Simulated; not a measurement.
# F6KVCs2, PBE: a self-consistent calculation at fixed positions

Program: an electronic-structure code (development build), plane waves with its own PAW datasets. The cell matches entry 1534152 of the Crystallography Open Database, at 0.993 times its volume per atom.

## Input

Lengths are in Å, energies in eV and positions fractional. Keys for the starting density, mixing and convergence are left out.

```yaml
crystal:
  lattice:
    - [0.0, 4.513052, 4.513052]
    - [4.513052, 0.0, 4.513052]
    - [4.513052, 4.513052, 0.0]
  atoms:
    - { symbol: F, position: [0.785, 0.215, 0.215] }
    - { symbol: F, position: [0.215, 0.785, 0.215] }
    - { symbol: F, position: [0.215, 0.785, 0.785] }
    - { symbol: F, position: [0.785, 0.215, 0.785] }
    - { symbol: F, position: [0.215, 0.215, 0.785] }
    - { symbol: F, position: [0.785, 0.785, 0.215] }
    - { symbol: K, position: [0.5, 0.5, 0.5] }
    - { symbol: V, position: [0.0, 0.0, 0.0] }
    - { symbol: Cs, position: [0.25, 0.25, 0.25] }
    - { symbol: Cs, position: [0.75, 0.75, 0.75] }
kpoints:
  mp_grid: { grid: [4, 4, 4], shift: [0.0, 0.0, 0.0] }
magnetization:
  spin_polarized: false
scf:
  occupations: { method: fermi_dirac }
  lower_state_search: "off"
hamiltonian:
  pseudopotentials: { kind: paw }
  xc: pbe
basis:
  ecutwfc: 420
```

## Result

- Free energy: -20653.4134 eV per cell, -2065.3413 eV per atom (its zero depends on the PAW datasets)
- Energy extrapolated to zero smearing: -20653.2248 eV per cell
- Valence electrons: 82
- k-points at the start of the run: 8
- Spin: not polarised

Electrons near each atom are the smooth valence density's integral over a sphere (radii in Å: F 0.96, K 1.40, V 1.40, Cs 1.40). The spheres may overlap, only waves up to 11 Å⁻¹ are summed, and the values aren't ionic charges.

| Atom | Electrons |
|---|---|
| F 1 | 6.72 |
| F 2 | 6.72 |
| F 3 | 6.72 |
| F 4 | 6.72 |
| F 5 | 6.72 |
| F 6 | 6.72 |
| K 7 | 7.90 |
| V 8 | 13.01 |
| Cs 9 | 6.70 |
| Cs 10 | 6.70 |

Long-wave Fourier components of the smooth valence density, as its integral over the cell times exp(-iG·r), in electrons:

| h k l | d, Å | Re | Im |
|---|---|---|---|
| 0 0 1 | 5.211 | 12.2 | 0.00 |
| 0 1 0 | 5.211 | 12.2 | 0.00 |
| 1 0 0 | 5.211 | 12.2 | 0.00 |
| 1 1 1 | 5.211 | 12.2 | 0.00 |
| 0 1 1 | 4.513 | 20.2 | 0.00 |
| 1 0 1 | 4.513 | 20.2 | 0.00 |
| 1 1 0 | 4.513 | 20.2 | 0.00 |
| 0 1 -1 | 3.191 | 11.4 | 0.00 |
| 1 0 -1 | 3.191 | 11.4 | 0.00 |
| 1 1 2 | 3.191 | 11.4 | 0.00 |
| 1 -1 0 | 3.191 | 11.4 | 0.00 |
| 1 2 1 | 3.191 | 11.4 | 0.00 |
| 2 1 1 | 3.191 | 11.4 | 0.00 |
| 0 1 2 | 2.721 | 1.20 | 0.00 |

This state isn't known to be the ground state.
